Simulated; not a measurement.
# CsTlF3, LDA: a self-consistent calculation at fixed positions

Program: an electronic-structure code (development build), plane waves with its own PAW datasets. The cell is a known structure type with other elements put in, then strained and with its atoms displaced. It was generated, and needn't be a real material.

## Input

Lengths are in Å, energies in eV and positions fractional. Keys for the starting density, mixing and convergence are left out.

```yaml
crystal:
  lattice:
    - [4.694294, 0.019396, -0.001195]
    - [0.019396, 4.735922, 0.009958]
    - [-0.001195, 0.009958, 4.713838]
  atoms:
    - { symbol: Cs, position: [0.996927, 0.005445, 0.979572] }
    - { symbol: Tl, position: [0.487841, 0.534035, 0.524828] }
    - { symbol: F, position: [0.992075, 0.471846, 0.527337] }
    - { symbol: F, position: [0.495563, 0.016519, 0.479015] }
    - { symbol: F, position: [0.548547, 0.526961, 0.970819] }
kpoints:
  mp_grid: { grid: [4, 4, 4], shift: [0.5, 0.5, 0.0] }
magnetization:
  spin_polarized: false
scf:
  occupations: { method: fermi_dirac }
  lower_state_search: "off"
hamiltonian:
  pseudopotentials: { kind: paw }
  xc: lda
basis:
  ecutwfc: 420
```

## Result

- Free energy: -19034.9670 eV per cell, -3806.9934 eV per atom (its zero depends on the PAW datasets)
- Energy extrapolated to zero smearing: -19034.9449 eV per cell
- Valence electrons: 43
- k-points at the start of the run: 32
- Spin: not polarised

Electrons near each atom are the smooth valence density's integral over a sphere (radii in Å: Cs 1.40, Tl 1.40, F 0.96). The spheres may overlap, only waves up to 11 Å⁻¹ are summed, and the values aren't ionic charges.

| Atom | Electrons |
|---|---|
| Cs 1 | 6.66 |
| Tl 2 | 11.21 |
| F 3 | 6.61 |
| F 4 | 6.61 |
| F 5 | 6.64 |

Long-wave Fourier components of the smooth valence density, as its integral over the cell times exp(-iG·r), in electrons:

| h k l | d, Å | Re | Im |
|---|---|---|---|
| 0 1 0 | 4.736 | -10.2 | 1.13 |
| 0 0 1 | 4.714 | -10.5 | 3.59 |
| 1 0 0 | 4.694 | -10.2 | 1.45 |
| 0 1 1 | 3.348 | 4.98 | -2.60 |
| 1 1 0 | 3.348 | 4.95 | -4.61 |
| 0 1 -1 | 3.334 | 5.56 | 4.28 |
| 1 0 -1 | 3.327 | 6.01 | 2.17 |
| 1 0 1 | 3.325 | 5.37 | 2.30 |
| 1 -1 0 | 3.320 | 5.13 | 1.56 |
| 1 1 1 | 2.733 | 11.8 | 1.13 |
| 1 1 -1 | 2.726 | 10.1 | -2.67 |
| 1 -1 -1 | 2.719 | 12.0 | -4.24 |
| 1 -1 1 | 2.710 | 11.3 | -0.37 |
| 0 2 0 | 2.368 | 19.6 | -3.16 |

This state isn't known to be the ground state.
